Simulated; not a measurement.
# Ge2Li2Al2, PBE: a self-consistent calculation at fixed positions

Program: an electronic-structure code (development build), plane waves with its own PAW datasets. The cell is strained, with displaced atoms. It was generated, and needn't be a real material.

## Input

Lengths are in Å, energies in eV and positions fractional. Keys for the starting density, mixing and convergence are left out.

```yaml
crystal:
  lattice:
    - [-2.958732, -0.034991, 3.092288]
    - [2.853286, 0.009117, 2.986841]
    - [0.044108, 5.969312, -0.025874]
  atoms:
    - { symbol: Ge, position: [0.000526, 0.996653, 0.521919] }
    - { symbol: Ge, position: [0.524846, 0.5073, 0.993295] }
    - { symbol: Li, position: [0.000393, 0.507935, 0.738968] }
    - { symbol: Li, position: [0.505838, 0.003284, 0.226107] }
    - { symbol: Al, position: [0.985649, 0.507099, 0.258538] }
    - { symbol: Al, position: [0.507585, 0.954451, 0.777471] }
kpoints:
  mp_grid: { grid: [4, 4, 3], shift: [0.5, 0.0, 0.5] }
magnetization:
  spin_polarized: false
scf:
  occupations: { method: fermi_dirac, width: 0.0307 }
  lower_state_search: "off"
hamiltonian:
  pseudopotentials: { kind: paw }
  xc: pbe
basis:
  ecutwfc: 420
```

## Result

- Free energy: -10075.4338 eV per cell, -1679.2390 eV per atom (its zero depends on the PAW datasets)
- Energy extrapolated to zero smearing: -10075.4337 eV per cell
- Valence electrons: 40
- k-points at the start of the run: 24
- Spin: not polarised

Electrons near each atom are the smooth valence density's integral over a sphere (radii in Å: Ge 1.40, Li 1.40, Al 1.40). The spheres may overlap, only waves up to 11 Å⁻¹ are summed, and the values aren't ionic charges.

| Atom | Electrons |
|---|---|
| Ge 1 | 13.15 |
| Ge 2 | 13.31 |
| Li 3 | 3.03 |
| Li 4 | 2.91 |
| Al 5 | 2.05 |
| Al 6 | 2.25 |

Long-wave Fourier components of the smooth valence density, as the integral over the cell of the density times exp(-iG·r), in electrons:

| h k l | d, Å | Re | Im |
|---|---|---|---|
| 0 0 1 | 5.969 | 0.52 | 2.27 |
| 1 0 0 | 4.275 | 0.13 | 2.02 |
| 0 1 0 | 4.127 | -0.05 | 1.25 |
| 1 0 -1 | 3.503 | -21.6 | -1.67 |
| 1 0 1 | 3.449 | -21.4 | 5.09 |
| 0 1 1 | 3.402 | -20.5 | -1.15 |
| 0 1 -1 | 3.386 | -19.7 | 1.74 |
| 1 1 0 | 3.038 | 14.7 | -1.76 |
| 0 0 2 | 2.984 | 14.5 | -2.44 |
| 1 -1 0 | 2.904 | 14.6 | -1.26 |
| 1 1 -1 | 2.716 | -0.39 | -3.66 |
| 1 1 1 | 2.699 | -0.14 | -0.42 |
| 1 -1 -1 | 2.627 | -0.19 | -2.33 |
| 1 -1 1 | 2.597 | -0.04 | 0.86 |

This state isn't known to be the ground state.
